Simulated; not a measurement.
# F6RbAgCs2, r2SCAN: a self-consistent calculation at fixed positions

Program: an electronic-structure code (development build), plane waves with its own PAW datasets. The cell is a known structure type with other elements put in, at an estimated volume. It was generated, and needn't be a real material.

## Input

Lengths are in Å, energies in eV and positions fractional. Keys for the starting density, mixing and convergence are left out.

```yaml
crystal:
  lattice:
    - [0.0, 4.617698, 4.617698]
    - [4.617698, 0.0, 4.617698]
    - [4.617698, 4.617698, 0.0]
  atoms:
    - { symbol: F, position: [0.77, 0.23, 0.23] }
    - { symbol: F, position: [0.23, 0.77, 0.23] }
    - { symbol: F, position: [0.23, 0.77, 0.77] }
    - { symbol: F, position: [0.77, 0.23, 0.77] }
    - { symbol: F, position: [0.23, 0.23, 0.77] }
    - { symbol: F, position: [0.77, 0.77, 0.23] }
    - { symbol: Rb, position: [0.5, 0.5, 0.5] }
    - { symbol: Ag, position: [0.0, 0.0, 0.0] }
    - { symbol: Cs, position: [0.25, 0.25, 0.25] }
    - { symbol: Cs, position: [0.75, 0.75, 0.75] }
kpoints:
  mp_grid: { grid: [4, 4, 4], shift: [0.0, 0.0, 0.0] }
magnetization:
  spin_polarized: false
scf:
  occupations: { method: fermi_dirac }
  lower_state_search: "off"
hamiltonian:
  pseudopotentials: { kind: paw }
  xc: r2scan
basis:
  ecutwfc: 500
```

## Result

- Free energy: -27117.6516 eV per cell, -2711.7652 eV per atom (its zero depends on the PAW datasets)
- Energy extrapolated to zero smearing: -27117.5315 eV per cell
- Valence electrons: 88
- k-points at the start of the run: 8
- Spin: not polarised

Electrons near each atom are the smooth valence density's integral over a sphere (radii in Å: F 0.96, Rb 1.40, Ag 1.40, Cs 1.40). The spheres may overlap, only waves up to 11 Å⁻¹ are summed, and the values aren't ionic charges.

| Atom | Electrons |
|---|---|
| F 1 | 6.68 |
| F 2 | 6.68 |
| F 3 | 6.68 |
| F 4 | 6.68 |
| F 5 | 6.68 |
| F 6 | 6.68 |
| Rb 7 | 7.59 |
| Ag 8 | 17.99 |
| Cs 9 | 6.68 |
| Cs 10 | 6.68 |

Long-wave Fourier components of the smooth valence density, as its integral over the cell times exp(-iG·r), in electrons:

| h k l | d, Å | Re | Im |
|---|---|---|---|
| 0 0 1 | 5.332 | 14.4 | 0.00 |
| 0 1 0 | 5.332 | 14.4 | 0.00 |
| 1 0 0 | 5.332 | 14.4 | 0.00 |
| 1 1 1 | 5.332 | 14.4 | 0.00 |
| 0 1 1 | 4.618 | 24.1 | 0.00 |
| 1 0 1 | 4.618 | 24.1 | 0.00 |
| 1 1 0 | 4.618 | 24.1 | 0.00 |
| 0 1 -1 | 3.265 | 14.0 | 0.00 |
| 1 0 -1 | 3.265 | 14.0 | 0.00 |
| 1 1 2 | 3.265 | 14.0 | 0.00 |
| 1 2 1 | 3.265 | 14.0 | 0.00 |
| 1 -1 0 | 3.265 | 14.0 | 0.00 |
| 2 1 1 | 3.265 | 14.0 | 0.00 |
| 1 1 -1 | 2.785 | 6.74 | 0.00 |

This state isn't known to be the ground state.
